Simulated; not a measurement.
# Cs4SiAs4, PBE: a self-consistent calculation at fixed positions

Program: an electronic-structure code (development build), plane waves with its own PAW datasets. The cell is a crystal's, with a point defect. It was generated, and needn't be a real material.

## Input

Lengths are in Å, energies in eV and positions fractional. Keys for the starting density, mixing and convergence are left out.

```yaml
crystal:
  lattice:
    - [-0.002646, -0.001987, 6.51936]
    - [7.328082, -3.853843, 3.257879]
    - [7.322906, 3.83894, -3.263825]
  atoms:
    - { symbol: Cs, position: [0.331337, 0.01687, 0.697628] }
    - { symbol: Cs, position: [0.658041, 0.992704, 0.298122] }
    - { symbol: Cs, position: [0.146093, 0.690864, 0.988954] }
    - { symbol: Cs, position: [0.819117, 0.322653, 0.977784] }
    - { symbol: Si, position: [0.748015, 0.488251, 0.51614] }
    - { symbol: As, position: [0.340247, 0.741448, 0.437356] }
    - { symbol: As, position: [0.661549, 0.269116, 0.560964] }
    - { symbol: As, position: [0.158919, 0.417684, 0.754691] }
    - { symbol: As, position: [0.844113, 0.562627, 0.259351] }
kpoints:
  mp_grid: { grid: [4, 3, 3], shift: [0.5, 0.0, 0.0] }
magnetization:
  spin_polarized: false
scf:
  occupations: { method: fermi_dirac }
  lower_state_search: "off"
hamiltonian:
  pseudopotentials: { kind: paw }
  xc: pbe
basis:
  ecutwfc: 420
```

## Result

- Free energy: -42744.4965 eV per cell, -4749.3885 eV per atom (its zero depends on the PAW datasets)
- Energy extrapolated to zero smearing: -42744.3331 eV per cell
- Valence electrons: 100
- k-points at the start of the run: 18
- Spin: not polarised

Electrons near each atom are the smooth valence density's integral over a sphere (radii in Å: Cs 1.40, Si 1.40, As 1.40). The spheres may overlap, only waves up to 11 Å⁻¹ are summed, and the values aren't ionic charges.

| Atom | Electrons |
|---|---|
| Cs 1 | 6.69 |
| Cs 2 | 6.69 |
| Cs 3 | 6.69 |
| Cs 4 | 6.70 |
| Si 5 | 3.61 |
| As 6 | 13.87 |
| As 7 | 14.05 |
| As 8 | 13.91 |
| As 9 | 13.81 |

Long-wave Fourier components of the smooth valence density, as its integral over the cell times exp(-iG·r), in electrons:

| h k l | d, Å | Re | Im |
|---|---|---|---|
| 0 1 1 | 7.325 | 20.1 | -0.51 |
| 0 1 0 | 6.815 | -22.1 | -1.88 |
| 0 0 1 | 6.804 | -19.6 | 1.60 |
| 1 0 -1 | 5.958 | -1.86 | -3.99 |
| 1 1 0 | 5.955 | 0.93 | -4.51 |
| 1 1 -1 | 4.974 | -4.37 | 4.26 |
| 1 0 0 | 4.971 | 0.37 | 2.82 |
| 0 2 1 | 4.127 | -8.90 | -2.88 |
| 0 1 2 | 4.119 | -10.1 | -0.43 |
| 1 -1 -1 | 4.117 | 19.6 | 0.80 |
| 1 2 0 | 4.117 | 16.9 | 3.90 |
| 1 0 -2 | 4.114 | -21.9 | 0.82 |
| 1 1 1 | 4.110 | -20.8 | 3.75 |
| 1 -1 -2 | 3.910 | -1.65 | -1.05 |

This state isn't known to be the ground state.
